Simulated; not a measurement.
# CrKCs2F6, r2SCAN +U: a self-consistent calculation at fixed positions

Program: an electronic-structure code (development build), plane waves with its own PAW datasets. The cell is a known structure type with other elements put in, at an estimated volume. It was generated, and needn't be a real material.

## Input

Lengths are in Å, energies in eV and positions fractional. Keys for the starting density, mixing and convergence are left out.

```yaml
crystal:
  lattice:
    - [0.0, 4.572675, 4.572675]
    - [4.572675, 0.0, 4.572675]
    - [4.572675, 4.572675, 0.0]
  atoms:
    - { symbol: Cr, position: [0.0, 0.0, 0.0] }
    - { symbol: K, position: [0.5, 0.5, 0.5] }
    - { symbol: Cs, position: [0.25, 0.25, 0.25] }
    - { symbol: Cs, position: [0.75, 0.75, 0.75] }
    - { symbol: F, position: [0.213, 0.213, 0.787] }
    - { symbol: F, position: [0.787, 0.787, 0.213] }
    - { symbol: F, position: [0.787, 0.213, 0.213] }
    - { symbol: F, position: [0.213, 0.787, 0.787] }
    - { symbol: F, position: [0.213, 0.787, 0.213] }
    - { symbol: F, position: [0.787, 0.213, 0.787] }
kpoints:
  mp_grid: { grid: [4, 4, 4], shift: [0.0, 0.0, 0.0] }
magnetization:
  spin_polarized: true
scf:
  occupations: { method: fermi_dirac }
hamiltonian:
  pseudopotentials: { kind: paw }
  xc: r2scan
  hubbard:
    projectors: all-electron-ortho-atomic
    sites: [{ species: Cr, l: d, u: 1.8, j: 0.85 }]
    double_counting: amf
basis:
  ecutwfc: 500
```

## Result

- Free energy: -21170.4770 eV per cell, -2117.0477 eV per atom (its zero depends on the PAW datasets)
- Energy extrapolated to zero smearing: -21170.4770 eV per cell
- Valence electrons: 83
- k-points at the start of the run: 8
- Spin: collinear
- Total spin moment of the cell: about 3.0 μB

Electrons near each atom are the smooth valence density's integral over a sphere (radii in Å: Cr 1.40, K 1.40, Cs 1.40, F 0.96). The spheres may overlap, only waves up to 11 Å⁻¹ are summed, and the values aren't ionic charges. The spin moments are the program's own, from other spheres that don't overlap.

| Atom | Electrons | Spin moment, μB |
|---|---|---|
| Cr 1 | 13.92 | 2.36 |
| K 2 | 7.86 | 0.00 |
| Cs 3 | 6.68 | 0.00 |
| Cs 4 | 6.68 | 0.00 |
| F 5 | 6.74 | 0.03 |
| F 6 | 6.74 | 0.03 |
| F 7 | 6.74 | 0.03 |
| F 8 | 6.74 | 0.03 |
| F 9 | 6.74 | 0.03 |
| F 10 | 6.74 | 0.03 |

Eigenvalues of the Hubbard occupation matrices (spin up; spin down):

- Cr 1 3d: 0.21 0.21 0.97 0.97 0.97; 0.09 0.09 0.09 0.22 0.22

Long-wave Fourier components of the smooth valence density, as its integral over the cell times exp(-iG·r), in electrons:

| h k l | d, Å | Re | Im |
|---|---|---|---|
| 0 1 0 | 5.280 | 13.8 | 0.00 |
| 1 0 0 | 5.280 | 13.8 | 0.00 |
| 1 1 1 | 5.280 | 13.8 | 0.00 |
| 0 0 1 | 5.280 | 13.8 | 0.00 |
| 0 1 1 | 4.573 | 21.4 | 0.00 |
| 1 0 1 | 4.573 | 21.4 | 0.00 |
| 1 1 0 | 4.573 | 21.4 | 0.00 |
| 1 -1 0 | 3.233 | 12.8 | 0.00 |
| 1 2 1 | 3.233 | 12.8 | 0.00 |
| 2 1 1 | 3.233 | 12.8 | 0.00 |
| 0 1 -1 | 3.233 | 12.8 | 0.00 |
| 1 0 -1 | 3.233 | 12.8 | 0.00 |
| 1 1 2 | 3.233 | 12.8 | 0.00 |
| 0 2 1 | 2.757 | 2.08 | 0.00 |

This state isn't known to be the ground state.
